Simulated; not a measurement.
# Ir5Th, r2SCANh: a self-consistent calculation at fixed positions

Program: an electronic-structure code (development build), plane waves with its own PAW datasets. The cell is strained, with displaced atoms. It was generated, and needn't be a real material.

## Input

Lengths are in Å, energies in eV and positions fractional. Keys for the starting density, mixing and convergence are left out.

```yaml
crystal:
  lattice:
    - [5.31434, -0.00106, 0.006168]
    - [-2.658088, 4.602894, -0.010787]
    - [0.004976, -0.007176, 4.27661]
  atoms:
    - { symbol: Ir, position: [0.335895, 0.691431, 0.980264], spin: 1.0 }
    - { symbol: Ir, position: [0.58847, 0.260196, 0.013132], spin: 1.0 }
    - { symbol: Ir, position: [0.45289, 0.963032, 0.519324], spin: 1.0 }
    - { symbol: Ir, position: [0.503928, 0.554926, 0.530556], spin: 1.0 }
    - { symbol: Ir, position: [0.042897, 0.51383, 0.500714], spin: 1.0 }
    - { symbol: Th, position: [0.000467, 0.018766, 0.940797] }
kpoints:
  mp_grid: { grid: [2, 2, 3], shift: [0, 0, 0] }
magnetization:
  spin_polarized: true
scf:
  occupations: { method: fermi_dirac }
hamiltonian:
  pseudopotentials: { kind: paw }
  xc: r2scanh
basis:
  ecutwfc: 500
```

## Result

The hybrid ran on the mesh above. Its free energy and density were then corrected to a 4×4×4 mesh, by adding the change that an r2SCAN run showed between the two meshes.

- Free energy: -72978.2394 eV per cell, -12163.0399 eV per atom (its zero depends on the PAW datasets)
- Valence electrons: 97
- k-points at the start of the run: 8
- Spin: collinear, with every site's spin moment under 0.01 μB

Electrons near each atom are the smooth valence density's integral over a sphere (radii in Å: Ir 1.40, Th 1.40). The spheres may overlap, only waves up to 11 Å⁻¹ are summed, and the values aren't ionic charges.

| Atom | Electrons |
|---|---|
| Ir 1 | 16.73 |
| Ir 2 | 16.26 |
| Ir 3 | 16.87 |
| Ir 4 | 16.57 |
| Ir 5 | 16.53 |
| Th 6 | 8.58 |

Long-wave Fourier components of the smooth valence density, as its integral over the cell times exp(-iG·r), in electrons:

| h k l | d, Å | Re | Im |
|---|---|---|---|
| 1 -1 0 | 4.603 | -21.3 | 5.33 |
| 0 1 0 | 4.602 | -11.5 | 7.03 |
| 1 0 0 | 4.602 | -24.4 | -11.6 |
| 0 0 1 | 4.277 | -6.47 | 7.08 |
| 1 -1 1 | 3.139 | 0.86 | -3.38 |
| 0 1 -1 | 3.138 | 12.3 | -8.40 |
| 1 0 1 | 3.133 | 1.62 | 0.56 |
| 1 0 -1 | 3.132 | -2.18 | 3.68 |
| 0 1 1 | 3.128 | 6.48 | -7.54 |
| 1 -1 -1 | 3.127 | 5.86 | -6.76 |
| 1 -2 0 | 2.658 | 12.2 | -5.24 |
| 2 -1 0 | 2.657 | 10.7 | 10.1 |
| 1 1 0 | 2.657 | 8.65 | 0.80 |
| 2 -2 0 | 2.302 | 15.5 | 2.14 |

This state isn't known to be the ground state.
